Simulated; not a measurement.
# Gd4Ge6Li4, a composed functional: a self-consistent calculation at fixed positions

Program: an electronic-structure code (development build), plane waves with its own PAW datasets. The cell is a known structure type with other elements put in, at an estimated volume. It was generated, and needn't be a real material.

## Input

Lengths are in Å, energies in eV and positions fractional. Keys for the starting density, mixing and convergence are left out.

```yaml
crystal:
  lattice:
    - [4.44169634, 0.0, 0.0]
    - [2.22084767, -9.34808008, 0.0]
    - [0.0, 0.0, -6.89473924]
  atoms:
    - { symbol: Gd, position: [0.44828, 0.10344, 0.75] }
    - { symbol: Gd, position: [0.55172, 0.89656, 0.25] }
    - { symbol: Gd, position: [0.65887, 0.68226, 0.75] }
    - { symbol: Gd, position: [0.34113, 0.31774, 0.25] }
    - { symbol: Ge, position: [0.06096, 0.87808, 0.9311] }
    - { symbol: Ge, position: [0.93904, 0.12192, 0.4311] }
    - { symbol: Ge, position: [0.93904, 0.12192, 0.0689] }
    - { symbol: Ge, position: [0.06096, 0.87808, 0.5689] }
    - { symbol: Ge, position: [0.28014, 0.43972, 0.75] }
    - { symbol: Ge, position: [0.71986, 0.56028, 0.25] }
    - { symbol: Li, position: [0.19, 0.62, 0.4386] }
    - { symbol: Li, position: [0.81, 0.38, 0.9386] }
    - { symbol: Li, position: [0.81, 0.38, 0.5614] }
    - { symbol: Li, position: [0.19, 0.62, 0.0614] }
kpoints:
  mp_grid: { grid: [4, 2, 3], shift: [0.5, 0.0, 0.5] }
magnetization:
  spin_polarized: false
scf:
  occupations: { method: fermi_dirac }
  lower_state_search: "off"
hamiltonian:
  pseudopotentials: { kind: paw }
  xc: { exchange: slater, correlation: lyp }
basis:
  ecutwfc: 420
```

## Result

- Free energy: -62040.0909 eV per cell, -4431.4351 eV per atom (its zero depends on the PAW datasets)
- Energy extrapolated to zero smearing: -62038.3326 eV per cell
- Valence electrons: 168
- k-points at the start of the run: 8
- Spin: not polarised

Electrons near each atom are the smooth valence density's integral over a sphere (radii in Å: Gd 1.40, Ge 1.40, Li 1.40). The spheres may overlap, only waves up to 11 Å⁻¹ are summed, and the values aren't ionic charges.

| Atom | Electrons |
|---|---|
| Gd 1 | 15.81 |
| Gd 2 | 15.81 |
| Gd 3 | 15.83 |
| Gd 4 | 15.83 |
| Ge 5 | 13.07 |
| Ge 6 | 13.07 |
| Ge 7 | 13.07 |
| Ge 8 | 13.07 |
| Ge 9 | 12.93 |
| Ge 10 | 12.93 |
| Li 11 | 2.93 |
| Li 12 | 2.93 |
| Li 13 | 2.93 |
| Li 14 | 2.93 |

Long-wave Fourier components of the smooth valence density, as its integral over the cell times exp(-iG·r), in electrons:

| h k l | d, Å | Re | Im |
|---|---|---|---|
| 0 1 0 | 9.348 | 18.3 | 0.00 |
| 0 1 1 | 5.549 | -11.7 | 0.00 |
| 0 1 -1 | 5.549 | 11.7 | 0.00 |
| 0 2 0 | 4.674 | 8.67 | 0.00 |
| 1 0 0 | 4.321 | 1.54 | 0.00 |
| 1 1 0 | 4.321 | 1.54 | 0.00 |
| 0 2 1 | 3.869 | 6.29 | 0.00 |
| 0 2 -1 | 3.869 | -6.29 | 0.00 |
| 1 0 1 | 3.662 | 12.3 | 0.00 |
| 1 0 -1 | 3.662 | -12.3 | 0.00 |
| 1 1 1 | 3.662 | -12.3 | 0.00 |
| 1 1 -1 | 3.662 | 12.3 | 0.00 |
| 1 2 0 | 3.617 | 31.7 | 0.00 |
| 1 -1 0 | 3.617 | 31.7 | 0.00 |

This state isn't known to be the ground state.
